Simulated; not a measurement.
# Ba2CaWO6, r2SCAN: a self-consistent calculation at fixed positions

Program: an electronic-structure code (development build), plane waves with its own PAW datasets. The cell is strained, with displaced atoms. It was generated, and needn't be a real material.

## Input

Lengths are in Å, energies in eV and positions fractional. Keys for the starting density, mixing and convergence are left out.

```yaml
crystal:
  lattice:
    - [0.001202, 5.90405, -0.000814]
    - [5.897877, 0.001202, -0.00169]
    - [2.950735, 2.953202, -4.170924]
  atoms:
    - { symbol: Ba, position: [0.739896, 0.27285, 0.481527] }
    - { symbol: Ba, position: [0.240314, 0.734857, 0.524728] }
    - { symbol: Ca, position: [0.033831, 0.009809, 0.009554] }
    - { symbol: W, position: [0.504067, 0.489172, 0.006342] }
    - { symbol: O, position: [0.285029, 0.236369, 0.495483] }
    - { symbol: O, position: [0.698387, 0.771024, 0.555539] }
    - { symbol: O, position: [0.280848, 0.244955, 0.012756] }
    - { symbol: O, position: [0.266785, 0.705586, 0.016264] }
    - { symbol: O, position: [0.749911, 0.737052, 0.973749] }
    - { symbol: O, position: [0.774857, 0.22896, 0.019744] }
kpoints:
  mp_grid: { grid: [4, 4, 4], shift: [0.0, 0.0, 0.0] }
magnetization:
  spin_polarized: false
scf:
  occupations: { method: fermi_dirac, width: 0.0388 }
  lower_state_search: "off"
hamiltonian:
  pseudopotentials: { kind: paw }
  xc: r2scan
basis:
  ecutwfc: 500
```

## Result

- Free energy: -27572.3444 eV per cell, -2757.2344 eV per atom (its zero depends on the PAW datasets)
- Energy extrapolated to zero smearing: -27572.3444 eV per cell
- Valence electrons: 80
- k-points at the start of the run: 36
- Spin: not polarised

Electrons near each atom are the smooth valence density's integral over a sphere (radii in Å: Ba 1.40, Ca 1.40, W 1.40, O 0.95). The spheres may overlap, only waves up to 11 Å⁻¹ are summed, and the values aren't ionic charges.

| Atom | Electrons |
|---|---|
| Ba 1 | 7.38 |
| Ba 2 | 7.36 |
| Ca 3 | 9.18 |
| W 4 | 13.10 |
| O 5 | 5.73 |
| O 6 | 5.76 |
| O 7 | 5.81 |
| O 8 | 5.78 |
| O 9 | 5.73 |
| O 10 | 5.70 |

Long-wave Fourier components of the smooth valence density, as the integral over the cell of the density times exp(-iG·r), in electrons:

| h k l | d, Å | Re | Im |
|---|---|---|---|
| 1 0 1 | 4.819 | -2.21 | -1.26 |
| 1 0 0 | 4.818 | -6.51 | -1.37 |
| 0 1 1 | 4.817 | -8.56 | -0.86 |
| 0 1 0 | 4.814 | -3.91 | -1.42 |
| 1 1 1 | 4.173 | 16.1 | -4.34 |
| 1 -1 0 | 4.172 | 15.9 | -0.23 |
| 0 0 1 | 4.170 | 16.5 | 0.32 |
| 2 0 1 | 2.952 | 10.0 | 1.57 |
| 1 1 2 | 2.951 | 10.7 | -1.64 |
| 1 -1 -1 | 2.950 | 11.8 | -1.72 |
| 0 2 1 | 2.949 | 9.86 | -6.55 |
| 1 1 0 | 2.949 | 10.1 | -0.22 |
| 1 -1 1 | 2.949 | 10.6 | 2.05 |
| 2 1 2 | 2.518 | 2.77 | -3.07 |

This state isn't known to be the ground state.
